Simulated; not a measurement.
# NiBr3Cs, r2SCAN: a self-consistent calculation at fixed positions

Program: an electronic-structure code (development build), plane waves with its own PAW datasets. The cell is a known structure type with other elements put in, at an estimated volume. It was generated, and needn't be a real material.

## Input

Lengths are in Å, energies in eV and positions fractional. Keys for the starting density, mixing and convergence are left out.

```yaml
crystal:
  lattice:
    - [5.24772706, 0.0, 0.0]
    - [0.0, 5.24772706, 0.0]
    - [0.0, 0.0, 5.24772706]
  atoms:
    - { symbol: Ni, position: [0.0, 0.0, 0.0], spin: 2.0 }
    - { symbol: Br, position: [0.5, 0.0, 0.0] }
    - { symbol: Br, position: [0.0, 0.5, 0.0] }
    - { symbol: Br, position: [0.0, 0.0, 0.5] }
    - { symbol: Cs, position: [0.5, 0.5, 0.5] }
kpoints:
  mp_grid: { grid: [4, 4, 4], shift: [0.5, 0.5, 0.5] }
magnetization:
  spin_polarized: true
scf:
  occupations: { method: gaussian, width: 0.0164 }
hamiltonian:
  pseudopotentials: { kind: paw }
  xc: r2scan
basis:
  ecutwfc: 500
```

## Result

- Free energy: -19915.5313 eV per cell, -3983.1063 eV per atom (its zero depends on the PAW datasets)
- Energy extrapolated to zero smearing: -19915.5313 eV per cell
- Valence electrons: 48
- k-points at the start of the run: 4
- Spin: collinear
- Total spin moment of the cell: about 2.0 μB

Electrons near each atom are the smooth valence density's integral over a sphere (radii in Å: Ni 1.38, Br 1.40, Cs 1.40). The spheres may overlap, only waves up to 11 Å⁻¹ are summed, and the values aren't ionic charges. The spin moments are the program's own, from other spheres that don't overlap.

| Atom | Electrons | Spin moment, μB |
|---|---|---|
| Ni 1 | 16.91 | 1.65 |
| Br 2 | 6.14 | 0.09 |
| Br 3 | 6.14 | 0.09 |
| Br 4 | 6.14 | 0.09 |
| Cs 5 | 6.67 | 0.00 |

Long-wave Fourier components of the smooth valence density, as the integral over the cell of the density times exp(-iG·r), in electrons:

| h k l | d, Å | Re | Im |
|---|---|---|---|
| 0 0 1 | 5.248 | 15.2 | 0.00 |
| 0 1 0 | 5.248 | 15.2 | 0.00 |
| 1 0 0 | 5.248 | 15.2 | 0.00 |
| 0 1 1 | 3.711 | 14.8 | 0.00 |
| 0 1 -1 | 3.711 | 14.8 | 0.00 |
| 1 0 1 | 3.711 | 14.8 | 0.00 |
| 1 0 -1 | 3.711 | 14.8 | 0.00 |
| 1 1 0 | 3.711 | 14.8 | 0.00 |
| 1 -1 0 | 3.711 | 14.8 | 0.00 |
| 1 1 1 | 3.030 | 1.64 | 0.00 |
| 1 1 -1 | 3.030 | 1.64 | 0.00 |
| 1 -1 1 | 3.030 | 1.64 | 0.00 |
| 1 -1 -1 | 3.030 | 1.64 | 0.00 |
| 0 0 2 | 2.624 | 21.1 | 0.00 |

This state isn't known to be the ground state.
